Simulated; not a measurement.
# Br6K, PBE: a self-consistent calculation at fixed positions

Program: an electronic-structure code (development build), plane waves with its own PAW datasets. The system is an isolated atom, molecule or cluster in a periodic box.

## Input

Lengths are in Å, energies in eV and positions fractional. Keys for the starting density, mixing and convergence are left out.

```yaml
crystal:
  lattice:
    - [14.406821, 0.0, 0.0]
    - [0.0, 15.179487, 0.0]
    - [0.0, 0.0, 14.446553]
  atoms:
    - { symbol: Br, position: [0.655148624, 0.601468965, 0.373851324], spin: 0.1429 }
    - { symbol: Br, position: [0.535334266, 0.317608646, 0.389943845], spin: 0.1429 }
    - { symbol: Br, position: [0.659947546, 0.449038309, 0.64627257], spin: 0.1429 }
    - { symbol: Br, position: [0.340052454, 0.55534572, 0.35372743], spin: 0.1429 }
    - { symbol: Br, position: [0.464660677, 0.682391354, 0.613147842], spin: 0.1429 }
    - { symbol: Br, position: [0.345540271, 0.404234353, 0.627865647], spin: 0.1429 }
    - { symbol: K, position: [0.499806364, 0.503153085, 0.501250391], spin: 0.1429 }
kpoints:
  mp_grid: { grid: [1, 1, 1], shift: [0.0, 0.0, 0.0] }
magnetization:
  spin_polarized: true
scf:
  occupations: { method: gaussian, width: 0.0482 }
hamiltonian:
  pseudopotentials: { kind: paw }
  xc: pbe
basis:
  ecutwfc: 420
```

## Result

- Free energy: -18234.0055 eV per cell, -2604.8579 eV per atom (its zero depends on the PAW datasets)
- Energy extrapolated to zero smearing: -18233.9725 eV per cell
- Valence electrons: 51
- k-points at the start of the run: 1
- Spin: collinear
- Total spin moment of the cell: about 5.0 μB

Electrons near each atom are the smooth valence density's integral over a sphere (radii in Å: Br 1.40, K 1.40). The spheres may overlap, only waves up to 11 Å⁻¹ are summed, and the values aren't ionic charges. The spin moments are the program's own, from other spheres that don't overlap.

| Atom | Electrons | Spin moment, μB |
|---|---|---|
| Br 1 | 5.77 | 0.71 |
| Br 2 | 5.77 | 0.72 |
| Br 3 | 5.77 | 0.71 |
| Br 4 | 5.77 | 0.71 |
| Br 5 | 5.77 | 0.70 |
| Br 6 | 5.77 | 0.71 |
| K 7 | 7.84 | 0.00 |

Long-wave Fourier components of the smooth valence density, as its integral over the cell times exp(-iG·r), in electrons:

| h k l | d, Å | Re | Im |
|---|---|---|---|
| 0 1 0 | 15.180 | -38.0 | 0.55 |
| 0 0 1 | 14.447 | -36.5 | 0.22 |
| 1 0 0 | 14.407 | -36.5 | 0.01 |
| 0 1 1 | 10.465 | 28.4 | -0.65 |
| 0 1 -1 | 10.465 | 26.1 | -0.07 |
| 1 1 0 | 10.450 | 26.0 | -0.29 |
| 1 -1 0 | 10.450 | 26.1 | 0.41 |
| 1 0 1 | 10.201 | 28.1 | -0.27 |
| 1 0 -1 | 10.201 | 26.4 | 0.14 |
| 1 1 1 | 8.467 | -15.9 | 0.43 |
| 1 1 -1 | 8.467 | -23.2 | 0.00 |
| 1 -1 1 | 8.467 | -21.2 | -0.02 |
| 1 -1 -1 | 8.467 | -18.6 | -0.44 |
| 0 2 0 | 7.590 | 13.3 | -0.72 |

This state isn't known to be the ground state.
